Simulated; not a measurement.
# I2N2Ca4Si8, r2SCAN: a self-consistent calculation at fixed positions

Program: an electronic-structure code (development build), plane waves with its own PAW datasets. The cell is a stack of two films. It was generated, and needn't be a real material.

## Input

Lengths are in Å, energies in eV and positions fractional. Keys for the starting density, mixing and convergence are left out.

```yaml
crystal:
  lattice:
    - [3.86071, 0.001962, -0.0033]
    - [1.928654, -3.346358, -0.002277]
    - [-0.024757, 0.005436, 28.980123]
  atoms:
    - { symbol: I, position: [0.784324, 0.826811, 0.438576] }
    - { symbol: I, position: [0.045825, 0.185472, 0.060505] }
    - { symbol: "N", position: [0.4305, 0.572443, 0.631358] }
    - { symbol: "N", position: [0.402456, 0.489188, 0.248457] }
    - { symbol: Ca, position: [0.766051, 0.826694, 0.690411] }
    - { symbol: Ca, position: [0.096764, 0.158435, 0.308521] }
    - { symbol: Ca, position: [0.73539, 0.87564, 0.191482] }
    - { symbol: Ca, position: [0.070333, 0.263134, 0.571322] }
    - { symbol: Si, position: [0.576029, 0.892248, 0.790616] }
    - { symbol: Si, position: [0.008977, 0.1618, 0.901877] }
    - { symbol: Si, position: [0.833478, 0.993943, 0.849817] }
    - { symbol: Si, position: [0.136638, 0.280936, 0.95608] }
    - { symbol: Si, position: [0.092903, 0.936997, 0.799809] }
    - { symbol: Si, position: [0.510167, 0.168734, 0.894557] }
    - { symbol: Si, position: [0.602673, 0.379844, 0.789223] }
    - { symbol: Si, position: [0.947904, 0.693792, 0.900083] }
kpoints:
  mp_grid: { grid: [5, 5, 1], shift: [0.0, 0.0, 0.0] }
magnetization:
  spin_polarized: false
scf:
  occupations: { method: fermi_dirac }
  lower_state_search: "off"
hamiltonian:
  pseudopotentials: { kind: paw }
  xc: r2scan
basis:
  ecutwfc: 500
```

## Result

- Free energy: -28183.3554 eV per cell, -1761.4597 eV per atom (its zero depends on the PAW datasets)
- Energy extrapolated to zero smearing: -28183.2438 eV per cell
- Valence electrons: 116
- k-points at the start of the run: 13
- Spin: not polarised

Electrons near each atom are the smooth valence density's integral over a sphere (radii in Å: I 1.40, N 1.02, Ca 1.40, Si 1.40). The spheres may overlap, only waves up to 11 Å⁻¹ are summed, and the values aren't ionic charges.

| Atom | Electrons |
|---|---|
| I 1 | 15.01 |
| I 2 | 15.00 |
| N 3 | 4.47 |
| N 4 | 4.48 |
| Ca 5 | 8.34 |
| Ca 6 | 8.27 |
| Ca 7 | 8.29 |
| Ca 8 | 8.27 |
| Si 9 | 5.47 |
| Si 10 | 6.40 |
| Si 11 | 6.63 |
| Si 12 | 4.13 |
| Si 13 | 5.89 |
| Si 14 | 6.22 |
| Si 15 | 5.32 |
| Si 16 | 6.16 |

Long-wave Fourier components of the smooth valence density, as its integral over the cell times exp(-iG·r), in electrons:

| h k l | d, Å | Re | Im |
|---|---|---|---|
| 0 0 1 | 28.980 | 2.98 | 3.80 |
| 0 0 2 | 14.490 | -1.09 | 3.40 |
| 0 0 3 | 9.660 | -2.02 | -1.67 |
| 0 0 4 | 7.245 | -3.00 | -0.88 |
| 0 0 5 | 5.796 | 1.00 | -27.5 |
| 0 0 6 | 4.830 | -19.2 | -1.19 |
| 0 0 7 | 4.140 | -0.03 | -16.3 |
| 0 0 8 | 3.623 | -41.3 | -3.92 |
| 0 1 0 | 3.347 | 16.1 | -2.40 |
| 1 0 0 | 3.346 | 18.8 | 11.5 |
| 1 1 0 | 3.343 | -13.1 | -3.97 |
| 0 1 -1 | 3.325 | 7.57 | -11.3 |
| 0 1 1 | 3.325 | -0.70 | -18.3 |
| 1 0 -1 | 3.324 | 7.35 | -2.96 |

This state isn't known to be the ground state.
